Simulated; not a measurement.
# Pb4Fe3O7Cl, PBE: a self-consistent calculation at fixed positions

Program: an electronic-structure code (development build), plane waves with its own PAW datasets. The cell is a crystal's, with a point defect. It was generated, and needn't be a real material.

## Input

Lengths are in Å, energies in eV and positions fractional. Keys for the starting density, mixing and convergence are left out.

```yaml
crystal:
  lattice:
    - [4.001691, -0.007539, -0.00773]
    - [-0.007539, 3.919008, 0.006609]
    - [-0.03019, 0.025812, 15.284665]
  atoms:
    - { symbol: Pb, position: [0.000337, 0.004008, 0.000358], spin: 0.0 }
    - { symbol: Pb, position: [0.008525, 0.9914, 0.235116], spin: 0.0 }
    - { symbol: Pb, position: [0.998081, 0.006041, 0.503061], spin: 0.0 }
    - { symbol: Pb, position: [0.993783, 0.0019, 0.742146], spin: 0.0 }
    - { symbol: Fe, position: [0.507014, 0.499615, 0.365566], spin: 4.0 }
    - { symbol: Fe, position: [0.505207, 0.504145, 0.617773], spin: -4.0 }
    - { symbol: Fe, position: [0.495079, 0.495159, 0.873793], spin: 4.0 }
    - { symbol: O, position: [0.998472, 0.508036, 0.337212], spin: 0.0 }
    - { symbol: O, position: [0.498845, 0.50234, 0.476767], spin: 0.0 }
    - { symbol: O, position: [0.504365, 0.004232, 0.602871], spin: 0.0 }
    - { symbol: O, position: [0.012417, 0.499971, 0.605593], spin: 0.0 }
    - { symbol: O, position: [0.499862, 0.499653, 0.746819], spin: 0.0 }
    - { symbol: O, position: [0.491335, 0.99724, 0.915194], spin: 0.0 }
    - { symbol: O, position: [0.995376, 0.500422, 0.912753], spin: 0.0 }
    - { symbol: Cl, position: [0.494949, 0.498203, 0.120728], spin: 0.0 }
kpoints:
  mp_grid: { grid: [5, 5, 2], shift: [0.5, 0.0, 0.0] }
magnetization:
  spin_polarized: true
scf:
  occupations: { method: fermi_dirac, width: 0.1045 }
hamiltonian:
  pseudopotentials: { kind: paw }
  xc: pbe
basis:
  ecutwfc: 420
```

## Result

- Free energy: -66116.1778 eV per cell, -4407.7452 eV per atom (its zero depends on the PAW datasets)
- Energy extrapolated to zero smearing: -66116.0560 eV per cell
- Valence electrons: 153
- k-points at the start of the run: 26
- Spin: collinear
- Total spin moment of the cell: about 4.0 μB

Electrons near each atom are the smooth valence density's integral over a sphere (radii in Å: Pb 1.40, Fe 1.40, O 0.95, Cl 1.28). The spheres may overlap, only waves up to 11 Å⁻¹ are summed, and the values aren't ionic charges. The spin moments are the program's own, from other spheres that don't overlap.

| Atom | Electrons | Spin moment, μB |
|---|---|---|
| Pb 1 | 11.92 | 0.01 |
| Pb 2 | 11.81 | -0.02 |
| Pb 3 | 11.83 | -0.01 |
| Pb 4 | 11.72 | -0.01 |
| Fe 5 | 16.01 | 2.68 |
| Fe 6 | 16.03 | -3.21 |
| Fe 7 | 15.62 | 3.40 |
| O 8 | 5.58 | 0.10 |
| O 9 | 5.69 | 0.20 |
| O 10 | 5.65 | -0.14 |
| O 11 | 5.63 | -0.12 |
| O 12 | 5.62 | 0.07 |
| O 13 | 5.63 | 0.18 |
| O 14 | 5.63 | 0.17 |
| Cl 15 | 6.17 | 0.01 |

Long-wave Fourier components of the smooth valence density, as its integral over the cell times exp(-iG·r), in electrons:

| h k l | d, Å | Re | Im |
|---|---|---|---|
| 0 0 1 | 15.284 | -13.8 | 19.0 |
| 0 0 2 | 7.642 | 5.63 | 10.1 |
| 0 0 3 | 5.095 | 9.23 | 21.5 |
| 1 0 0 | 4.002 | -10.8 | 0.01 |
| 0 1 0 | 3.919 | -21.0 | -0.05 |
| 1 0 -1 | 3.875 | 8.75 | 12.1 |
| 1 0 1 | 3.868 | 8.21 | -14.4 |
| 0 0 4 | 3.821 | -14.4 | 0.69 |
| 0 1 1 | 3.799 | 14.5 | -5.28 |
| 0 1 -1 | 3.793 | 12.8 | 4.54 |
| 1 0 -2 | 3.551 | -1.57 | 7.60 |
| 1 0 2 | 3.539 | -1.80 | -7.57 |
| 0 1 2 | 3.492 | 3.57 | -17.1 |
| 0 1 -2 | 3.482 | 3.02 | 15.4 |

This state isn't known to be the ground state.
